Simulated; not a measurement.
# HoGe6Fe6, a composed functional: a self-consistent calculation at fixed positions

Program: an electronic-structure code (development build), plane waves with its own PAW datasets. The cell is a known structure type with other elements put in, at an estimated volume. It was generated, and needn't be a real material.

## Input

Lengths are in Å, energies in eV and positions fractional. Keys for the starting density, mixing and convergence are left out.

```yaml
crystal:
  lattice:
    - [2.58595539, 4.47900019, 0.0]
    - [-2.58595539, 4.47900019, 0.0]
    - [0.0, 0.0, 8.29876126]
  atoms:
    - { symbol: Ho, position: [0.0, 0.0, 0.0] }
    - { symbol: Ge, position: [0.3333, 0.3334, 0.5] }
    - { symbol: Ge, position: [0.6666, 0.6667, 0.5] }
    - { symbol: Ge, position: [0.3333, 0.3334, 0.0] }
    - { symbol: Ge, position: [0.6666, 0.6667, 0.0] }
    - { symbol: Ge, position: [0.0, 0.0, 0.346] }
    - { symbol: Ge, position: [0.0, 0.0, 0.654] }
    - { symbol: Fe, position: [0.5, 0.5, 0.259] }
    - { symbol: Fe, position: [0.5, 0.0, 0.259] }
    - { symbol: Fe, position: [0.0, 0.5, 0.259] }
    - { symbol: Fe, position: [0.0, 0.5, 0.741] }
    - { symbol: Fe, position: [0.5, 0.0, 0.741] }
    - { symbol: Fe, position: [0.5, 0.5, 0.741] }
kpoints:
  mp_grid: { grid: [4, 4, 2], shift: [0.0, 0.0, 0.0] }
magnetization:
  spin_polarized: false
scf:
  occupations: { method: fermi_dirac }
  lower_state_search: "off"
hamiltonian:
  pseudopotentials: { kind: paw }
  xc:
    exchange: { pbe: { weight: 1.0, kappa: 0.714, mu: 0.2636 } }
    correlation: pbe
basis:
  ecutwfc: 420
```

## Result

- Free energy: -64217.3533 eV per cell, -4939.7964 eV per atom (its zero depends on the PAW datasets)
- Energy extrapolated to zero smearing: -64216.6905 eV per cell
- Valence electrons: 201
- k-points at the start of the run: 14
- Spin: not polarised

Electrons near each atom are the smooth valence density's integral over a sphere (radii in Å: Ho 1.40, Ge 1.40, Fe 1.40). The spheres may overlap, only waves up to 11 Å⁻¹ are summed, and the values aren't ionic charges.

| Atom | Electrons |
|---|---|
| Ho 1 | 19.02 |
| Ge 2 | 13.14 |
| Ge 3 | 13.14 |
| Ge 4 | 13.05 |
| Ge 5 | 13.05 |
| Ge 6 | 13.03 |
| Ge 7 | 13.03 |
| Fe 8 | 15.89 |
| Fe 9 | 15.89 |
| Fe 10 | 15.89 |
| Fe 11 | 15.89 |
| Fe 12 | 15.89 |
| Fe 13 | 15.89 |

Long-wave Fourier components of the smooth valence density, as its integral over the cell times exp(-iG·r), in electrons:

| h k l | d, Å | Re | Im |
|---|---|---|---|
| 0 0 1 | 8.299 | -0.56 | 0.00 |
| 0 1 0 | 4.479 | -10.4 | 0.01 |
| 1 0 0 | 4.479 | -10.4 | -0.01 |
| 1 1 0 | 4.479 | -10.4 | 0.00 |
| 0 0 2 | 4.149 | -26.1 | 0.00 |
| 0 1 1 | 3.942 | 4.83 | 0.00 |
| 0 1 -1 | 3.942 | 4.83 | 0.00 |
| 1 0 1 | 3.942 | 4.83 | 0.00 |
| 1 0 -1 | 3.942 | 4.83 | 0.00 |
| 1 1 1 | 3.942 | 4.83 | 0.00 |
| 1 1 -1 | 3.942 | 4.83 | 0.00 |
| 0 1 2 | 3.044 | 10.3 | 0.01 |
| 0 1 -2 | 3.044 | 10.3 | 0.01 |
| 1 0 2 | 3.044 | 10.3 | -0.01 |

This state isn't known to be the ground state.
